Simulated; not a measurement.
# TbRh2B2, a composed functional: a self-consistent calculation at fixed positions

Program: an electronic-structure code (development build), plane waves with its own PAW datasets. The cell is a known structure type with other elements put in, at an estimated volume. It was generated, and needn't be a real material.

## Input

Lengths are in Å, energies in eV and positions fractional. Keys for the starting density, mixing and convergence are left out.

```yaml
crystal:
  lattice:
    - [0.0, 3.762015, 0.0]
    - [3.762015, 0.0, 0.0]
    - [1.881007, 1.881007, -4.644174]
  atoms:
    - { symbol: Tb, position: [0.0, 0.0, 0.0] }
    - { symbol: Rh, position: [0.75, 0.25, 0.5] }
    - { symbol: Rh, position: [0.25, 0.75, 0.5] }
    - { symbol: B, position: [0.38, 0.38, 0.24] }
    - { symbol: B, position: [0.62, 0.62, 0.76] }
kpoints:
  mp_grid: { grid: [5, 5, 4], shift: [0.0, 0.0, 0.5] }
magnetization:
  spin_polarized: false
scf:
  occupations: { method: fermi_dirac, width: 0.1346 }
  lower_state_search: "off"
hamiltonian:
  pseudopotentials: { kind: paw }
  xc: { exchange: rpw86, correlation: vwn5 }
basis:
  ecutwfc: 420
```

## Result

- Free energy: -23401.2167 eV per cell, -4680.2433 eV per atom (its zero depends on the PAW datasets)
- Energy extrapolated to zero smearing: -23400.8159 eV per cell
- Valence electrons: 59
- k-points at the start of the run: 30
- Spin: not polarised

Electrons near each atom are the smooth valence density's integral over a sphere (radii in Å: Tb 1.40, Rh 1.40, B 1.15). The spheres may overlap, only waves up to 11 Å⁻¹ are summed, and the values aren't ionic charges.

| Atom | Electrons |
|---|---|
| Tb 1 | 17.02 |
| Rh 2 | 16.71 |
| Rh 3 | 16.71 |
| B 4 | 2.88 |
| B 5 | 2.88 |

Long-wave Fourier components of the smooth valence density, as its integral over the cell times exp(-iG·r), in electrons:

| h k l | d, Å | Re | Im |
|---|---|---|---|
| 0 0 1 | 4.644 | -12.5 | 0.00 |
| 0 1 0 | 3.487 | 10.4 | 0.00 |
| 1 0 0 | 3.487 | 10.4 | 0.00 |
| 0 1 1 | 3.487 | 10.4 | 0.00 |
| 1 0 1 | 3.487 | 10.4 | 0.00 |
| 1 1 1 | 2.660 | -6.37 | 0.00 |
| 1 -1 0 | 2.660 | -6.37 | 0.00 |
| 0 1 -1 | 2.391 | 10.7 | 0.00 |
| 1 0 -1 | 2.391 | 10.7 | 0.00 |
| 0 1 2 | 2.391 | 10.7 | 0.00 |
| 1 0 2 | 2.391 | 10.7 | 0.00 |
| 0 0 2 | 2.322 | 23.8 | 0.00 |
| 1 1 0 | 2.308 | 25.7 | 0.00 |
| 1 -1 1 | 2.308 | 25.7 | 0.00 |

A later search on this cell and these settings reached a state 23 meV per atom lower, so the state above isn't the ground state.
